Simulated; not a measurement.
# Ta2As2Fe2Ti2O6, r2SCAN: a self-consistent calculation at fixed positions

Program: an electronic-structure code (development build), plane waves with its own PAW datasets. The cell is a stack of two films. It was generated, and needn't be a real material.

## Input

Lengths are in Å, energies in eV and positions fractional. Keys for the starting density, mixing and convergence are left out.

```yaml
crystal:
  lattice:
    - [4.474051, -0.129447, 0.015863]
    - [-2.235795, 4.375536, 0.042147]
    - [0.03833, 0.132444, 11.351088]
  atoms:
    - { symbol: Ta, position: [0.928221, 0.53931, 0.146221] }
    - { symbol: Ta, position: [0.640905, 0.896936, 0.347459] }
    - { symbol: As, position: [0.526579, 0.827069, 0.05016] }
    - { symbol: As, position: [0.299941, 0.207837, 0.25017] }
    - { symbol: Fe, position: [0.137959, 0.692825, 0.775546] }
    - { symbol: Fe, position: [0.518338, 0.44848, 0.926813] }
    - { symbol: Ti, position: [0.855553, 0.115825, 0.675882] }
    - { symbol: Ti, position: [0.409888, 0.304329, 0.507641] }
    - { symbol: O, position: [0.781066, 0.293343, 0.874934] }
    - { symbol: O, position: [0.333154, 0.405503, 0.700062] }
    - { symbol: O, position: [0.881102, 0.461959, 0.561105] }
    - { symbol: O, position: [0.870455, 0.86253, 0.822496] }
    - { symbol: O, position: [0.984628, 0.986861, 0.486305] }
    - { symbol: O, position: [0.438204, 0.954365, 0.612102] }
kpoints:
  mp_grid: { grid: [5, 4, 2], shift: [0.0, 0.0, 0.0] }
magnetization:
  spin_polarized: false
scf:
  occupations: { method: fermi_dirac }
  lower_state_search: "off"
hamiltonian:
  pseudopotentials: { kind: paw }
  xc: r2scan
basis:
  ecutwfc: 500
```

## Result

- Free energy: -47002.9610 eV per cell, -3357.3544 eV per atom (its zero depends on the PAW datasets)
- Energy extrapolated to zero smearing: -47002.7392 eV per cell
- Valence electrons: 148
- k-points at the start of the run: 22
- Spin: not polarised

Electrons near each atom are the smooth valence density's integral over a sphere (radii in Å: Ta 1.40, As 1.40, Fe 1.40, Ti 1.40, O 0.95). The spheres may overlap, only waves up to 11 Å⁻¹ are summed, and the values aren't ionic charges.

| Atom | Electrons |
|---|---|
| Ta 1 | 10.79 |
| Ta 2 | 10.82 |
| As 3 | 14.08 |
| As 4 | 14.06 |
| Fe 5 | 15.61 |
| Fe 6 | 15.76 |
| Ti 7 | 11.51 |
| Ti 8 | 11.30 |
| O 9 | 5.59 |
| O 10 | 5.63 |
| O 11 | 5.61 |
| O 12 | 5.62 |
| O 13 | 5.73 |
| O 14 | 5.70 |

Long-wave Fourier components of the smooth valence density, as its integral over the cell times exp(-iG·r), in electrons:

| h k l | d, Å | Re | Im |
|---|---|---|---|
| 0 0 1 | 11.348 | 3.12 | 14.9 |
| 0 0 2 | 5.674 | -7.21 | -2.94 |
| 0 1 0 | 4.308 | -3.71 | -2.93 |
| 0 1 1 | 4.059 | -22.5 | 6.80 |
| 1 -1 0 | 4.018 | 5.30 | -0.28 |
| 0 1 -1 | 3.997 | -13.2 | 25.3 |
| 1 0 0 | 3.925 | -13.2 | 1.15 |
| 1 -1 -1 | 3.793 | -3.32 | 10.3 |
| 0 0 3 | 3.783 | -5.05 | 5.28 |
| 1 -1 1 | 3.783 | -6.06 | -10.1 |
| 1 0 1 | 3.729 | -12.3 | 17.4 |
| 1 0 -1 | 3.690 | -8.76 | -5.56 |
| 0 1 2 | 3.471 | -6.14 | -3.58 |
| 0 1 -2 | 3.393 | -3.07 | 1.11 |

This state isn't known to be the ground state.
